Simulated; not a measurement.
# F6CdPtHg, PBE: a self-consistent calculation at fixed positions

Program: an electronic-structure code (development build), plane waves with its own PAW datasets. The cell is a crystal's, with a point defect. It was generated, and needn't be a real material.

## Input

Lengths are in Å, energies in eV and positions fractional. Keys for the starting density, mixing and convergence are left out.

```yaml
crystal:
  lattice:
    - [5.611906, -0.007721, 0.004106]
    - [-2.812639, 4.866926, 0.012524]
    - [-2.804271, 1.640912, 5.365382]
  atoms:
    - { symbol: F, position: [0.255316, 0.095235, 0.794848] }
    - { symbol: F, position: [0.917191, 0.381186, 0.775134] }
    - { symbol: F, position: [0.630316, 0.736088, 0.803591] }
    - { symbol: F, position: [0.755121, 0.912121, 0.211218] }
    - { symbol: F, position: [0.084737, 0.61035, 0.213251] }
    - { symbol: F, position: [0.361016, 0.249742, 0.205422] }
    - { symbol: Cd, position: [0.498688, 0.502418, 0.496569] }
    - { symbol: Pt, position: [0.992795, 0.997993, 0.00183] }
    - { symbol: Hg, position: [0.678883, 0.322081, 0.074234] }
kpoints:
  mp_grid: { grid: [4, 4, 4], shift: [0.0, 0.0, 0.0] }
magnetization:
  spin_polarized: true
scf:
  occupations: { method: fermi_dirac }
hamiltonian:
  pseudopotentials: { kind: paw }
  xc: pbe
total_charge: -1
basis:
  ecutwfc: 420
```

## Result

- Free energy: -39427.2216 eV per cell, -4380.8024 eV per atom (its zero depends on the PAW datasets)
- Energy extrapolated to zero smearing: -39427.1816 eV per cell
- Valence electrons: 101
- k-points at the start of the run: 36
- Spin: collinear
- Total spin moment of the cell: about 1.1 μB

Electrons near each atom are the smooth valence density's integral over a sphere (radii in Å: F 0.96, Cd 1.40, Pt 1.40, Hg 1.40). The spheres may overlap, only waves up to 11 Å⁻¹ are summed, and the values aren't ionic charges. The spin moments are the program's own, from other spheres that don't overlap.

| Atom | Electrons | Spin moment, μB |
|---|---|---|
| F 1 | 6.69 | 0.04 |
| F 2 | 6.68 | 0.07 |
| F 3 | 6.71 | 0.04 |
| F 4 | 6.72 | 0.03 |
| F 5 | 6.72 | 0.05 |
| F 6 | 6.75 | 0.04 |
| Cd 7 | 18.58 | -0.02 |
| Pt 8 | 17.12 | 0.72 |
| Hg 9 | 18.74 | 0.00 |

Long-wave Fourier components of the smooth valence density, as its integral over the cell times exp(-iG·r), in electrons:

| h k l | d, Å | Re | Im |
|---|---|---|---|
| 0 0 1 | 5.362 | 22.7 | -8.09 |
| 1 -1 -1 | 4.660 | -3.53 | -15.1 |
| 1 0 0 | 4.653 | -6.67 | 14.7 |
| 0 1 0 | 4.647 | -8.82 | -14.5 |
| 0 1 1 | 4.173 | 20.7 | -9.40 |
| 1 -1 0 | 4.161 | 23.9 | -11.0 |
| 1 0 -1 | 4.149 | 19.7 | 10.1 |
| 1 0 1 | 3.104 | 22.0 | 13.0 |
| 1 -1 -2 | 3.103 | 26.1 | -13.6 |
| 0 1 -1 | 3.090 | 23.1 | -12.1 |
| 1 -2 -1 | 2.811 | 19.9 | 4.21 |
| 2 -1 -1 | 2.806 | 19.9 | 4.42 |
| 1 1 0 | 2.804 | 18.3 | 0.12 |
| 0 1 2 | 2.691 | -14.5 | -1.23 |

This state isn't known to be the ground state.
